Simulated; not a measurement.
# NbRh3, PBE: a self-consistent calculation at fixed positions

Program: an electronic-structure code (development build), plane waves with its own PAW datasets. The cell is strained, with displaced atoms. It was generated, and needn't be a real material.

## Input

Lengths are in Å, energies in eV and positions fractional. Keys for the starting density, mixing and convergence are left out.

```yaml
crystal:
  lattice:
    - [3.939289, -0.005615, 0.001048]
    - [-0.005615, 3.953909, 0.021056]
    - [0.001048, 0.021056, 3.947694]
  atoms:
    - { symbol: Nb, position: [0.051671, 0.939444, 0.074908] }
    - { symbol: Rh, position: [0.997138, 0.497561, 0.505823] }
    - { symbol: Rh, position: [0.508181, 0.015598, 0.590053] }
    - { symbol: Rh, position: [0.587016, 0.48578, 0.969661] }
kpoints:
  mp_grid: { grid: [5, 5, 5], shift: [0.0, 0.5, 0.5] }
magnetization:
  spin_polarized: false
scf:
  occupations: { method: fermi_dirac }
  lower_state_search: "off"
hamiltonian:
  pseudopotentials: { kind: paw }
  xc: pbe
basis:
  ecutwfc: 420
```

## Result

- Free energy: -23761.7053 eV per cell, -5940.4263 eV per atom (its zero depends on the PAW datasets)
- Energy extrapolated to zero smearing: -23761.6417 eV per cell
- Valence electrons: 64
- k-points at the start of the run: 63
- Spin: not polarised

Electrons near each atom are the smooth valence density's integral over a sphere (radii in Å: Nb 1.40, Rh 1.40). The spheres may overlap, only waves up to 11 Å⁻¹ are summed, and the values aren't ionic charges.

| Atom | Electrons |
|---|---|
| Nb 1 | 11.44 |
| Rh 2 | 16.50 |
| Rh 3 | 16.46 |
| Rh 4 | 16.55 |

Long-wave Fourier components of the smooth valence density, as its integral over the cell times exp(-iG·r), in electrons:

| h k l | d, Å | Re | Im |
|---|---|---|---|
| 0 1 0 | 3.954 | -4.84 | 0.66 |
| 0 0 1 | 3.947 | -3.38 | 5.85 |
| 1 0 0 | 3.939 | -2.76 | 4.80 |
| 0 1 1 | 2.808 | -1.36 | 2.70 |
| 1 -1 0 | 2.795 | -7.30 | -10.5 |
| 1 0 1 | 2.789 | -6.91 | -6.54 |
| 1 0 -1 | 2.788 | -2.60 | 12.1 |
| 1 1 0 | 2.787 | -4.78 | -2.91 |
| 0 1 -1 | 2.779 | -4.83 | 1.63 |
| 1 -1 -1 | 2.289 | 24.5 | -2.06 |
| 1 1 1 | 2.285 | 26.0 | -9.28 |
| 1 -1 1 | 2.273 | 23.8 | -11.9 |
| 1 1 -1 | 2.268 | 25.4 | 1.27 |
| 0 2 0 | 1.977 | 21.9 | 2.53 |

This state isn't known to be the ground state.
